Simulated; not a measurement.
# HgO4H4, a composed functional: a self-consistent calculation at fixed positions

Program: an electronic-structure code (development build), plane waves with its own PAW datasets. The system is an isolated atom, molecule or cluster in a periodic box.

## Input

Lengths are in Å, energies in eV and positions fractional. Keys for the starting density, mixing and convergence are left out.

```yaml
crystal:
  lattice:
    - [12.595239, 0.0, 0.0]
    - [0.0, 12.2077, 0.0]
    - [0.0, 0.0, 12.742081]
  atoms:
    - { symbol: Hg, position: [0.487809412, 0.434292439, 0.488592707] }
    - { symbol: O, position: [0.384936588, 0.418438086, 0.393459162] }
    - { symbol: H, position: [0.358854994, 0.477322898, 0.354719481] }
    - { symbol: O, position: [0.620102278, 0.376346615, 0.443082721] }
    - { symbol: H, position: [0.641145006, 0.408726518, 0.380315033] }
    - { symbol: O, position: [0.443258043, 0.370247018, 0.612409789] }
    - { symbol: H, position: [0.380741506, 0.396205924, 0.645280519] }
    - { symbol: O, position: [0.506578164, 0.580585917, 0.522309787] }
    - { symbol: H, position: [0.459700708, 0.629752982, 0.471849314] }
kpoints:
  mp_grid: { grid: [1, 1, 1], shift: [0.0, 0.0, 0.0] }
magnetization:
  spin_polarized: false
scf:
  occupations: { method: cold, width: 0.024 }
  lower_state_search: "off"
hamiltonian:
  pseudopotentials: { kind: paw }
  xc: { exchange: rpw86, correlation: pbe }
basis:
  ecutwfc: 420
```

## Result

- Free energy: -16239.4491 eV per cell, -1804.3832 eV per atom (its zero depends on the PAW datasets)
- Energy extrapolated to zero smearing: -16239.4495 eV per cell
- Valence electrons: 48
- k-points at the start of the run: 1
- Spin: not polarised

Electrons near each atom are the smooth valence density's integral over a sphere (radii in Å: Hg 1.40, O 0.95, H 0.66). The spheres may overlap, only waves up to 11 Å⁻¹ are summed, and the values aren't ionic charges.

| Atom | Electrons |
|---|---|
| Hg 1 | 19.95 |
| O 2 | 5.95 |
| H 3 | 1.15 |
| O 4 | 5.86 |
| H 5 | 1.16 |
| O 6 | 5.89 |
| H 7 | 1.11 |
| O 8 | 5.75 |
| H 9 | 0.85 |

Long-wave Fourier components of the smooth valence density, as its integral over the cell times exp(-iG·r), in electrons:

| h k l | d, Å | Re | Im |
|---|---|---|---|
| 0 0 1 | 12.742 | -42.7 | -3.09 |
| 1 0 0 | 12.595 | -42.3 | -3.86 |
| 0 1 0 | 12.208 | -39.3 | -17.0 |
| 1 0 1 | 8.958 | 38.5 | 3.88 |
| 1 0 -1 | 8.958 | 37.5 | 0.91 |
| 0 1 1 | 8.815 | 33.8 | 17.4 |
| 0 1 -1 | 8.815 | 36.5 | 11.1 |
| 1 1 0 | 8.766 | 33.6 | 17.7 |
| 1 -1 0 | 8.766 | 36.0 | -10.4 |
| 1 1 1 | 7.222 | -30.2 | -17.2 |
| 1 1 -1 | 7.222 | -31.7 | -11.3 |
| 1 -1 1 | 7.222 | -32.5 | 8.76 |
| 1 -1 -1 | 7.222 | -31.6 | 10.1 |
| 0 0 2 | 6.371 | 29.9 | 5.56 |

This state isn't known to be the ground state.
